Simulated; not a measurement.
# Mg2Mo2N4, a composed functional: a self-consistent calculation at fixed positions

Program: an electronic-structure code (development build), plane waves with its own PAW datasets. The cell matches entry 7208132 of the Crystallography Open Database, at 1.017 times its volume per atom.

## Input

Lengths are in Å, energies in eV and positions fractional. Keys for the starting density, mixing and convergence are left out.

```yaml
crystal:
  lattice:
    - [2.92746476, 0.0, 0.0]
    - [-1.46372735, 2.53526347, 0.0]
    - [0.0, 0.0, 10.61065552]
  atoms:
    - { symbol: Mg, position: [0.0, 0.0, 0.0] }
    - { symbol: Mg, position: [0.0, 0.0, 0.5] }
    - { symbol: Mo, position: [0.33333, 0.66667, 0.75] }
    - { symbol: Mo, position: [0.66666, 0.33333, 0.25] }
    - { symbol: "N", position: [0.33333, 0.66667, 0.1384] }
    - { symbol: "N", position: [0.66666, 0.33333, 0.6384] }
    - { symbol: "N", position: [0.33333, 0.66667, 0.3616] }
    - { symbol: "N", position: [0.66667, 0.33334, 0.8616] }
kpoints:
  mp_grid: { grid: [7, 7, 2], shift: [0.0, 0.0, 0.5] }
magnetization:
  spin_polarized: false
scf:
  occupations: { method: cold, width: 0.0237 }
  lower_state_search: "off"
hamiltonian:
  pseudopotentials: { kind: paw }
  xc:
    exchange: { pbe: { weight: 1.0, kappa: 0.6, mu: 0.2391 } }
    correlation: lda
basis:
  ecutwfc: 420
```

## Result

- Free energy: -15462.6185 eV per cell, -1932.8273 eV per atom (its zero depends on the PAW datasets)
- Energy extrapolated to zero smearing: -15462.6185 eV per cell
- Valence electrons: 68
- k-points at the start of the run: 8
- Spin: not polarised

Electrons near each atom are the smooth valence density's integral over a sphere (radii in Å: Mg 1.40, Mo 1.40, N 1.02). The spheres may overlap, only waves up to 11 Å⁻¹ are summed, and the values aren't ionic charges.

| Atom | Electrons |
|---|---|
| Mg 1 | 9.42 |
| Mg 2 | 9.42 |
| Mo 3 | 13.46 |
| Mo 4 | 13.46 |
| N 5 | 5.15 |
| N 6 | 5.15 |
| N 7 | 5.15 |
| N 8 | 5.15 |

Long-wave Fourier components of the smooth valence density, as its integral over the cell times exp(-iG·r), in electrons:

| h k l | d, Å | Re | Im |
|---|---|---|---|
| 0 0 2 | 5.305 | -8.22 | 0.00 |
| 0 0 4 | 2.653 | 15.0 | 0.00 |
| 1 0 0 | 2.535 | 0.79 | 0.00 |
| 1 -1 0 | 2.535 | 0.79 | 0.00 |
| 0 1 0 | 2.535 | 0.79 | 0.00 |
| 1 0 1 | 2.466 | 2.93 | 0.00 |
| 1 0 -1 | 2.466 | -2.93 | 0.00 |
| 0 1 1 | 2.466 | -2.93 | 0.00 |
| 0 1 -1 | 2.466 | 2.93 | 0.00 |
| 1 -1 1 | 2.466 | -2.93 | 0.00 |
| 1 -1 -1 | 2.466 | 2.93 | 0.00 |
| 1 0 2 | 2.288 | 18.7 | 0.00 |
| 1 0 -2 | 2.288 | 18.7 | 0.00 |
| 1 -1 2 | 2.288 | 18.7 | 0.00 |

This state isn't known to be the ground state.
